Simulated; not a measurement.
# Os2Ga2Si2, PBE: a self-consistent calculation at fixed positions

Program: an electronic-structure code (development build), plane waves with its own PAW datasets. The cell is a known structure type with other elements put in, then strained and with its atoms displaced. It was generated, and needn't be a real material.

## Input

Lengths are in Å, energies in eV and positions fractional. Keys for the starting density, mixing and convergence are left out.

```yaml
crystal:
  lattice:
    - [3.334249, 0.037793, -0.044355]
    - [0.037793, 3.027405, -0.024244]
    - [-0.111839, -0.061131, 8.01549]
  atoms:
    - { symbol: Os, position: [0.841842, 0.710679, 0.710427] }
    - { symbol: Os, position: [0.256169, 0.172607, 0.240079] }
    - { symbol: Ga, position: [0.2119, 0.167137, 0.92338] }
    - { symbol: Ga, position: [0.745834, 0.673322, 0.087117] }
    - { symbol: Si, position: [0.69688, 0.736998, 0.425812] }
    - { symbol: Si, position: [0.24681, 0.146904, 0.641696] }
kpoints:
  mp_grid: { grid: [5, 6, 3], shift: [0.0, 0.5, 0.0] }
magnetization:
  spin_polarized: false
scf:
  occupations: { method: fermi_dirac }
  lower_state_search: "off"
hamiltonian:
  pseudopotentials: { kind: paw }
  xc: pbe
basis:
  ecutwfc: 420
```

## Result

- Free energy: -31604.0728 eV per cell, -5267.3455 eV per atom (its zero depends on the PAW datasets)
- Energy extrapolated to zero smearing: -31604.0301 eV per cell
- Valence electrons: 66
- k-points at the start of the run: 45
- Spin: not polarised

Electrons near each atom are the smooth valence density's integral over a sphere (radii in Å: Os 1.40, Ga 1.40, Si 1.40). The spheres may overlap, only waves up to 11 Å⁻¹ are summed, and the values aren't ionic charges.

| Atom | Electrons |
|---|---|
| Os 1 | 15.79 |
| Os 2 | 15.10 |
| Ga 3 | 12.69 |
| Ga 4 | 12.64 |
| Si 5 | 3.70 |
| Si 6 | 5.00 |

Long-wave Fourier components of the smooth valence density, as its integral over the cell times exp(-iG·r), in electrons:

| h k l | d, Å | Re | Im |
|---|---|---|---|
| 0 0 1 | 8.013 | 13.4 | -0.02 |
| 0 0 2 | 4.006 | -10.2 | -8.12 |
| 1 0 0 | 3.333 | 6.81 | -1.50 |
| 1 0 -1 | 3.107 | 7.41 | -9.70 |
| 1 0 1 | 3.048 | -5.79 | 3.91 |
| 0 1 0 | 3.026 | 3.03 | 1.27 |
| 0 1 -1 | 2.846 | 8.10 | -1.62 |
| 0 1 1 | 2.817 | -6.25 | -4.40 |
| 0 0 3 | 2.671 | 5.10 | 1.51 |
| 1 0 -2 | 2.597 | -17.7 | 2.14 |
| 1 0 2 | 2.529 | 12.5 | 1.18 |
| 0 1 -2 | 2.433 | -15.2 | -6.86 |
| 0 1 2 | 2.397 | 12.4 | 6.35 |
| 1 1 0 | 2.267 | -24.3 | -9.90 |

This state isn't known to be the ground state.
